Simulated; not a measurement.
# BeK4As2, r2SCAN: a self-consistent calculation at fixed positions

Program: an electronic-structure code (development build), plane waves with its own PAW datasets. The cell matches entry 8104384 of the Crystallography Open Database, at 0.982 times its volume per atom.

## Input

Lengths are in Å, energies in eV and positions fractional. Keys for the starting density, mixing and convergence are left out.

```yaml
crystal:
  lattice:
    - [2.822901, 4.889407, 0.0]
    - [-2.822901, 4.889407, 0.0]
    - [0.0, -3.259601, 8.547167]
  atoms:
    - { symbol: Be, position: [0.0, 0.0, 0.0] }
    - { symbol: K, position: [0.37615, 0.37615, 0.12845] }
    - { symbol: K, position: [0.62385, 0.62385, 0.87155] }
    - { symbol: As, position: [0.07985, 0.07985, 0.23955] }
    - { symbol: As, position: [0.92015, 0.92015, 0.76045] }
    - { symbol: K, position: [0.20833, 0.20833, 0.62499] }
    - { symbol: K, position: [0.79167, 0.79167, 0.37501] }
kpoints:
  mp_grid: { grid: [4, 4, 2], shift: [0.5, 0.5, 0.0] }
magnetization:
  spin_polarized: false
scf:
  occupations: { method: fermi_dirac, width: 0.0334 }
  lower_state_search: "off"
hamiltonian:
  pseudopotentials: { kind: paw }
  xc: r2scan
basis:
  ecutwfc: 500
```

## Result

- Free energy: -15996.3357 eV per cell, -2285.1908 eV per atom (its zero depends on the PAW datasets)
- Energy extrapolated to zero smearing: -15996.3357 eV per cell
- Valence electrons: 68
- k-points at the start of the run: 12
- Spin: not polarised

Electrons near each atom are the smooth valence density's integral over a sphere (radii in Å: Be 1.31, K 1.40, As 1.40). The spheres may overlap, only waves up to 11 Å⁻¹ are summed, and the values aren't ionic charges.

| Atom | Electrons |
|---|---|
| Be 1 | 2.13 |
| K 2 | 7.84 |
| K 3 | 7.84 |
| As 4 | 14.15 |
| As 5 | 14.15 |
| K 6 | 7.84 |
| K 7 | 7.84 |

Long-wave Fourier components of the smooth valence density, as its integral over the cell times exp(-iG·r), in electrons:

| h k l | d, Å | Re | Im |
|---|---|---|---|
| 0 0 1 | 8.547 | 3.37 | 0.00 |
| 0 1 0 | 4.803 | 17.7 | 0.00 |
| 1 0 0 | 4.803 | 17.7 | 0.00 |
| 1 1 -1 | 4.803 | 17.7 | 0.00 |
| 0 1 -1 | 4.569 | 3.40 | 0.00 |
| 1 0 -1 | 4.569 | 3.40 | 0.00 |
| 1 1 0 | 4.569 | 3.40 | 0.00 |
| 0 0 2 | 4.274 | -24.2 | 0.00 |
| 0 1 1 | 3.888 | -15.2 | 0.00 |
| 1 0 1 | 3.888 | -15.2 | 0.00 |
| 1 1 -2 | 3.888 | -15.2 | 0.00 |
| 0 1 -2 | 3.539 | 2.24 | 0.00 |
| 1 0 -2 | 3.539 | 2.24 | 0.00 |
| 1 1 1 | 3.539 | 2.24 | 0.00 |

This state isn't known to be the ground state.
